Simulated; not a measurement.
# S5PdTa2, a composed functional: a self-consistent calculation at fixed positions

Program: an electronic-structure code (development build), plane waves with its own PAW datasets. The cell is a crystal's, with a point defect. It was generated, and needn't be a real material.

## Input

Lengths are in Å, energies in eV and positions fractional. Keys for the starting density, mixing and convergence are left out.

```yaml
crystal:
  lattice:
    - [0.04857, 3.261195, 0.088076]
    - [5.951008, -1.543113, -0.084457]
    - [-1.508531, 1.365363, -9.058529]
  atoms:
    - { symbol: S, position: [0.936383, 0.178963, 0.261285] }
    - { symbol: Pd, position: [0.963137, 0.050447, 0.032991] }
    - { symbol: S, position: [0.799453, 0.704511, 0.111053] }
    - { symbol: S, position: [0.175071, 0.342432, 0.878087] }
    - { symbol: Ta, position: [0.322504, 0.904908, 0.30183] }
    - { symbol: Ta, position: [0.696741, 0.076457, 0.716738] }
    - { symbol: S, position: [0.338106, 0.220089, 0.535855] }
    - { symbol: S, position: [0.711239, 0.762317, 0.479525] }
kpoints:
  mp_grid: { grid: [6, 3, 2], shift: [0.0, 0.5, 0.0] }
magnetization:
  spin_polarized: false
scf:
  occupations: { method: fermi_dirac }
  lower_state_search: "off"
hamiltonian:
  pseudopotentials: { kind: paw }
  xc:
    exchange: { pbe: { weight: 1.0, kappa: 0.48, mu: 0.1115 } }
    correlation: pbesol
total_charge: -2
basis:
  ecutwfc: 420
```

## Result

- Free energy: -30853.5849 eV per cell, -3856.6981 eV per atom (its zero depends on the PAW datasets)
- Energy extrapolated to zero smearing: -30853.5220 eV per cell
- Valence electrons: 76
- k-points at the start of the run: 20
- Spin: not polarised

Electrons near each atom are the smooth valence density's integral over a sphere (radii in Å: S 1.32, Pd 1.40, Ta 1.40). The spheres may overlap, only waves up to 11 Å⁻¹ are summed, and the values aren't ionic charges.

| Atom | Electrons |
|---|---|
| S 1 | 5.86 |
| Pd 2 | 17.68 |
| S 3 | 5.50 |
| S 4 | 5.42 |
| Ta 5 | 11.50 |
| Ta 6 | 11.17 |
| S 7 | 5.43 |
| S 8 | 5.44 |

Long-wave Fourier components of the smooth valence density, as its integral over the cell times exp(-iG·r), in electrons:

| h k l | d, Å | Re | Im |
|---|---|---|---|
| 0 0 1 | 9.103 | 7.41 | -7.80 |
| 0 1 0 | 5.898 | 32.6 | -7.64 |
| 0 1 -1 | 5.352 | -6.32 | 0.13 |
| 0 1 1 | 4.627 | 16.8 | -9.21 |
| 0 0 2 | 4.551 | 2.14 | -4.13 |
| 0 1 -2 | 3.916 | 0.35 | 5.09 |
| 0 1 2 | 3.355 | -2.40 | -4.93 |
| 1 0 0 | 3.160 | 9.12 | 4.67 |
| 1 -1 0 | 3.083 | 7.75 | 9.94 |
| 1 -1 1 | 3.073 | 5.24 | 5.61 |
| 1 0 1 | 3.061 | 9.97 | -0.94 |
| 0 0 3 | 3.034 | 11.7 | -5.48 |
| 0 2 0 | 2.949 | 5.71 | -7.71 |
| 0 2 -1 | 2.946 | 4.76 | -7.57 |

This state isn't known to be the ground state.
